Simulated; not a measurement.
# RuNaO2, PBE: a self-consistent calculation at fixed positions

Program: an electronic-structure code (development build), plane waves with its own PAW datasets. The cell matches entry 4343904 of the Crystallography Open Database, at 0.970 times its volume per atom.

## Input

Lengths are in Å, energies in eV and positions fractional. Keys for the starting density, mixing and convergence are left out.

```yaml
crystal:
  lattice:
    - [1.493962, 2.587617, 0.0]
    - [-1.493962, 2.587617, 0.0]
    - [0.0, -1.725074, 5.442121]
  atoms:
    - { symbol: Ru, position: [0.5, 0.5, 0.5] }
    - { symbol: Na, position: [0.0, 0.0, 0.0] }
    - { symbol: O, position: [0.235, 0.235, 0.705] }
    - { symbol: O, position: [0.765, 0.765, 0.295] }
kpoints:
  mp_grid: { grid: [7, 7, 4], shift: [0.5, 0.5, 0.5] }
magnetization:
  spin_polarized: false
scf:
  occupations: { method: fermi_dirac }
  lower_state_search: "off"
hamiltonian:
  pseudopotentials: { kind: paw }
  xc: pbe
basis:
  ecutwfc: 420
```

## Result

- Free energy: -8499.1887 eV per cell, -2124.7972 eV per atom (its zero depends on the PAW datasets)
- Energy extrapolated to zero smearing: -8499.1160 eV per cell
- Valence electrons: 37
- k-points at the start of the run: 56
- Spin: not polarised

Electrons near each atom are the smooth valence density's integral over a sphere (radii in Å: Ru 1.40, Na 1.40, O 0.95). The spheres may overlap, only waves up to 11 Å⁻¹ are summed, and the values aren't ionic charges.

| Atom | Electrons |
|---|---|
| Ru 1 | 15.61 |
| Na 2 | 8.53 |
| O 3 | 5.73 |
| O 4 | 5.73 |

Long-wave Fourier components of the smooth valence density, as its integral over the cell times exp(-iG·r), in electrons:

| h k l | d, Å | Re | Im |
|---|---|---|---|
| 0 0 1 | 5.442 | -8.55 | 0.00 |
| 0 0 2 | 2.721 | 7.98 | 0.00 |
| 0 1 0 | 2.556 | -1.25 | 0.00 |
| 1 1 -1 | 2.556 | -1.25 | 0.00 |
| 1 0 0 | 2.556 | -1.25 | 0.00 |
| 0 1 -1 | 2.467 | 6.40 | 0.00 |
| 1 1 0 | 2.467 | 6.40 | 0.00 |
| 1 0 -1 | 2.467 | 6.40 | 0.00 |
| 0 1 1 | 2.185 | 18.6 | 0.00 |
| 1 1 -2 | 2.185 | 18.6 | 0.00 |
| 1 0 1 | 2.185 | 18.6 | 0.00 |
| 1 1 1 | 2.028 | 2.11 | 0.00 |
| 0 1 -2 | 2.028 | 2.11 | 0.00 |
| 1 0 -2 | 2.028 | 2.11 | 0.00 |

This state isn't known to be the ground state.
